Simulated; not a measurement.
# I2Ag2, r2SCAN0: a self-consistent calculation at fixed positions

Program: an electronic-structure code (development build), plane waves with its own PAW datasets. The cell matches entry 1509387 of the Crystallography Open Database, at 1.000 times its volume per atom.

## Input

Lengths are in Å, energies in eV and positions fractional. Keys for the starting density, mixing and convergence are left out.

```yaml
crystal:
  lattice:
    - [4.57944892, 0.0, 0.0]
    - [0.0, 4.57944892, 0.0]
    - [0.0, 0.0, 5.99927806]
  atoms:
    - { symbol: I, position: [0.5, 0.0, 0.3] }
    - { symbol: I, position: [0.0, 0.5, 0.7] }
    - { symbol: Ag, position: [0.0, 0.0, 0.0] }
    - { symbol: Ag, position: [0.5, 0.5, 0.0] }
kpoints:
  mp_grid: { grid: [2, 2, 1], shift: [0, 0, 0] }
magnetization:
  spin_polarized: false
scf:
  occupations: { method: fermi_dirac, width: 0.0621 }
hamiltonian:
  pseudopotentials: { kind: paw }
  xc: r2scan0
basis:
  ecutwfc: 500
```

## Result

The hybrid ran on the mesh above. Its free energy and density were then corrected to a 4×4×3 mesh, by adding the change that an r2SCAN run showed between the two meshes.

- Free energy: -30264.6822 eV per cell, -7566.1705 eV per atom (its zero depends on the PAW datasets)
- Valence electrons: 72
- k-points at the start of the run: 3
- Spin: not polarised

Electrons near each atom are the smooth valence density's integral over a sphere (radii in Å: I 1.40, Ag 1.40). The spheres may overlap, only waves up to 11 Å⁻¹ are summed, and the values aren't ionic charges.

| Atom | Electrons |
|---|---|
| I 1 | 15.10 |
| I 2 | 15.10 |
| Ag 3 | 17.96 |
| Ag 4 | 17.96 |

Long-wave Fourier components of the smooth valence density, as the integral over the cell of the density times exp(-iG·r), in electrons:

| h k l | d, Å | Re | Im |
|---|---|---|---|
| 0 0 1 | 5.999 | 24.8 | 0.00 |
| 0 1 1 | 3.640 | 0.00 | -22.3 |
| 0 1 -1 | 3.640 | 0.00 | 22.3 |
| 1 0 1 | 3.640 | 0.00 | 22.3 |
| 1 0 -1 | 3.640 | 0.00 | -22.3 |
| 1 1 0 | 3.238 | 5.18 | 0.00 |
| 1 -1 0 | 3.238 | 5.18 | 0.00 |
| 0 0 2 | 3.000 | 8.97 | 0.00 |
| 1 1 1 | 2.850 | 30.4 | 0.00 |
| 1 1 -1 | 2.850 | 30.4 | 0.00 |
| 1 -1 1 | 2.850 | 30.4 | 0.00 |
| 1 -1 -1 | 2.850 | 30.4 | 0.00 |
| 0 1 2 | 2.509 | 0.00 | 9.90 |
| 0 1 -2 | 2.509 | 0.00 | -9.90 |

This state isn't known to be the ground state.
